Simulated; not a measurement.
# Cr2Gd2Ag2, a composed functional: a self-consistent calculation at fixed positions

Program: an electronic-structure code (development build), plane waves with its own PAW datasets. The cell is a known structure type with other elements put in, at an estimated volume. It was generated, and needn't be a real material.

## Input

Lengths are in Å, energies in eV and positions fractional. Keys for the starting density, mixing and convergence are left out.

```yaml
crystal:
  lattice:
    - [4.46586438, 0.0, 0.0]
    - [-2.23293168, 3.86755417, 0.0]
    - [0.0, 0.0, 6.96809664]
  atoms:
    - { symbol: Cr, position: [0.3333, 0.6667, 0.279] }
    - { symbol: Cr, position: [0.6666, 0.3333, 0.779] }
    - { symbol: Gd, position: [0.0, 0.0, 0.0] }
    - { symbol: Gd, position: [0.0, 0.0, 0.5] }
    - { symbol: Ag, position: [0.3333, 0.6667, 0.685] }
    - { symbol: Ag, position: [0.6666, 0.3333, 0.185] }
kpoints:
  mp_grid: { grid: [5, 5, 3], shift: [0.0, 0.0, 0.0] }
magnetization:
  spin_polarized: false
scf:
  occupations: { method: fermi_dirac, width: 0.0155 }
  lower_state_search: standard
hamiltonian:
  pseudopotentials: { kind: paw }
  xc: { exchange: r2scan, correlation: pbe }
basis:
  ecutwfc: 500
```

## Result

- Free energy: -40639.3172 eV per cell, -6773.2195 eV per atom (its zero depends on the PAW datasets)
- Energy extrapolated to zero smearing: -40639.3128 eV per cell
- Valence electrons: 102
- k-points at the start of the run: 24
- Spin: not polarised

Electrons near each atom are the smooth valence density's integral over a sphere (radii in Å: Cr 1.40, Gd 1.40, Ag 1.40). The spheres may overlap, only waves up to 11 Å⁻¹ are summed, and the values aren't ionic charges.

| Atom | Electrons |
|---|---|
| Cr 1 | 13.18 |
| Cr 2 | 13.18 |
| Gd 3 | 15.96 |
| Gd 4 | 15.96 |
| Ag 5 | 18.34 |
| Ag 6 | 18.34 |

Long-wave Fourier components of the smooth valence density, as its integral over the cell times exp(-iG·r), in electrons:

| h k l | d, Å | Re | Im |
|---|---|---|---|
| 0 1 0 | 3.868 | -0.20 | 0.00 |
| 1 -1 0 | 3.868 | -0.21 | -0.01 |
| 1 0 0 | 3.868 | -0.21 | -0.01 |
| 0 0 2 | 3.484 | -14.6 | -13.0 |
| 0 1 1 | 3.382 | -4.58 | -12.6 |
| 0 1 -1 | 3.382 | 4.58 | -12.6 |
| 1 -1 1 | 3.382 | -4.57 | -12.6 |
| 1 -1 -1 | 3.382 | 4.58 | -12.6 |
| 1 0 1 | 3.382 | 4.57 | 12.6 |
| 1 0 -1 | 3.382 | -4.58 | 12.6 |
| 0 1 2 | 2.589 | 33.7 | 5.11 |
| 0 1 -2 | 2.589 | 33.7 | -5.11 |
| 1 0 2 | 2.589 | 33.8 | 5.11 |
| 1 0 -2 | 2.589 | 33.8 | -5.11 |

This state isn't known to be the ground state.
